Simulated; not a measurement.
# Ge3O6, PBE: a self-consistent calculation at fixed positions

Program: an electronic-structure code (development build), plane waves with its own PAW datasets. The cell is strained, with displaced atoms. It was generated, and needn't be a real material.

## Input

Lengths are in Å, energies in eV and positions fractional. Keys for the starting density, mixing and convergence are left out.

```yaml
crystal:
  lattice:
    - [2.446542, 4.346731, 0.004827]
    - [-2.584068, 4.426132, 0.021324]
    - [-0.018693, 0.017107, 5.738581]
  atoms:
    - { symbol: Ge, position: [0.486156, 0.53069, 0.312507] }
    - { symbol: Ge, position: [0.995518, 0.429095, 0.68483] }
    - { symbol: Ge, position: [0.589467, 0.988442, 0.005959] }
    - { symbol: O, position: [0.385326, 0.876924, 0.215711] }
    - { symbol: O, position: [0.731418, 0.446179, 0.565546] }
    - { symbol: O, position: [0.950761, 0.654466, 0.924542] }
    - { symbol: O, position: [0.274042, 0.098371, 0.743674] }
    - { symbol: O, position: [0.111312, 0.575833, 0.425008] }
    - { symbol: O, position: [0.619327, 0.307752, 0.099972] }
kpoints:
  mp_grid: { grid: [4, 4, 3], shift: [0.0, 0.5, 0.5] }
magnetization:
  spin_polarized: false
scf:
  occupations: { method: fermi_dirac }
  lower_state_search: "off"
hamiltonian:
  pseudopotentials: { kind: paw }
  xc: pbe
basis:
  ecutwfc: 420
```

## Result

- Free energy: -16284.2649 eV per cell, -1809.3628 eV per atom (its zero depends on the PAW datasets)
- Energy extrapolated to zero smearing: -16284.2649 eV per cell
- Valence electrons: 78
- k-points at the start of the run: 24
- Spin: not polarised

Electrons near each atom are the smooth valence density's integral over a sphere (radii in Å: Ge 1.40, O 0.95). The spheres may overlap, only waves up to 11 Å⁻¹ are summed, and the values aren't ionic charges.

| Atom | Electrons |
|---|---|
| Ge 1 | 15.44 |
| Ge 2 | 16.72 |
| Ge 3 | 13.84 |
| O 4 | 5.83 |
| O 5 | 6.17 |
| O 6 | 5.77 |
| O 7 | 5.83 |
| O 8 | 5.69 |
| O 9 | 5.94 |

Long-wave Fourier components of the smooth valence density, as the integral over the cell of the density times exp(-iG·r), in electrons:

| h k l | d, Å | Re | Im |
|---|---|---|---|
| 0 0 1 | 5.738 | 2.85 | -1.43 |
| 0 1 0 | 4.423 | -16.5 | -1.06 |
| 1 1 0 | 4.385 | -11.9 | -4.46 |
| 1 0 0 | 4.304 | -9.36 | 3.40 |
| 0 1 1 | 3.518 | 31.7 | 2.86 |
| 1 1 1 | 3.494 | -3.37 | -12.4 |
| 0 1 -1 | 3.489 | 13.3 | 1.12 |
| 1 1 -1 | 3.474 | -15.2 | 33.3 |
| 1 0 -1 | 3.448 | -9.74 | -16.5 |
| 1 0 1 | 3.439 | -12.3 | 31.4 |
| 0 0 2 | 2.869 | -2.47 | -3.46 |
| 1 2 0 | 2.562 | -15.3 | -0.02 |
| 1 -1 0 | 2.514 | -15.9 | -2.90 |
| 2 1 0 | 2.493 | -19.3 | 3.23 |

This state isn't known to be the ground state.
